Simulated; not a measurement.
# Ru2Pb4, PBE with spin-orbit coupling: a self-consistent calculation at fixed positions

Program: an electronic-structure code (development build), plane waves with its own PAW datasets. The cell is a known structure type with other elements put in, at an estimated volume. It was generated, and needn't be a real material.

## Input

Lengths are in Å, energies in eV and positions fractional. Keys for the starting density, mixing and convergence are left out.

```yaml
crystal:
  lattice:
    - [6.09771726, 0.0, 0.0]
    - [0.0, 6.86358853, 0.0]
    - [0.0, 0.0, 3.29554514]
  atoms:
    - { symbol: Ru, position: [0.0, 0.0, 0.0], spin: 2, spin_axis: [0.0, 0.0, 1.0] }
    - { symbol: Ru, position: [0.5, 0.5, 0.5], spin: 2, spin_axis: [0.0, 0.0, 1.0] }
    - { symbol: Pb, position: [0.1848, 0.3596, 0.0] }
    - { symbol: Pb, position: [0.8152, 0.6404, 0.0] }
    - { symbol: Pb, position: [0.6848, 0.1404, 0.5] }
    - { symbol: Pb, position: [0.3152, 0.8596, 0.5] }
kpoints:
  mp_grid: { grid: [3, 3, 6], shift: [0.5, 0.5, 0.0] }
magnetization:
  noncollinear: true
  spin_orbit: true
scf:
  occupations: { method: fermi_dirac }
hamiltonian:
  pseudopotentials: { kind: paw_fr }
  xc: pbe
basis:
  ecutwfc: 420
```

## Result

- Free energy: -59538.3426 eV per cell, -9923.0571 eV per atom (its zero depends on the PAW datasets)
- Energy extrapolated to zero smearing: -59538.2754 eV per cell
- Valence electrons: 88
- k-points at the start of the run: 16
- Spin: spinor wavefunctions, with every site's spin moment under 0.01 μB

Electrons near each atom are the smooth valence density's integral over a sphere (radii in Å: Ru 1.40, Pb 1.40). The spheres may overlap, only waves up to 11 Å⁻¹ are summed, and the values aren't ionic charges.

| Atom | Electrons |
|---|---|
| Ru 1 | 15.20 |
| Ru 2 | 15.20 |
| Pb 3 | 12.20 |
| Pb 4 | 12.20 |
| Pb 5 | 12.20 |
| Pb 6 | 12.20 |

Long-wave Fourier components of the smooth valence density, as its integral over the cell times exp(-iG·r), in electrons:

| h k l | d, Å | Re | Im |
|---|---|---|---|
| 1 1 0 | 4.559 | 15.1 | 0.00 |
| 1 -1 0 | 4.559 | 15.1 | 0.00 |
| 0 2 0 | 3.432 | 15.1 | 0.00 |
| 2 0 0 | 3.049 | -1.12 | 0.00 |
| 1 2 0 | 2.991 | 26.8 | 0.00 |
| 1 -2 0 | 2.991 | -26.8 | 0.00 |
| 0 1 1 | 2.971 | 0.40 | 0.00 |
| 0 1 -1 | 2.971 | 0.40 | 0.00 |
| 1 0 1 | 2.899 | 30.3 | 0.00 |
| 1 0 -1 | 2.899 | 30.3 | 0.00 |
| 2 1 0 | 2.786 | -15.6 | 0.00 |
| 2 -1 0 | 2.786 | 15.6 | 0.00 |
| 1 1 1 | 2.671 | -18.5 | 0.00 |
| 1 1 -1 | 2.671 | -18.5 | 0.00 |

This state isn't known to be the ground state.
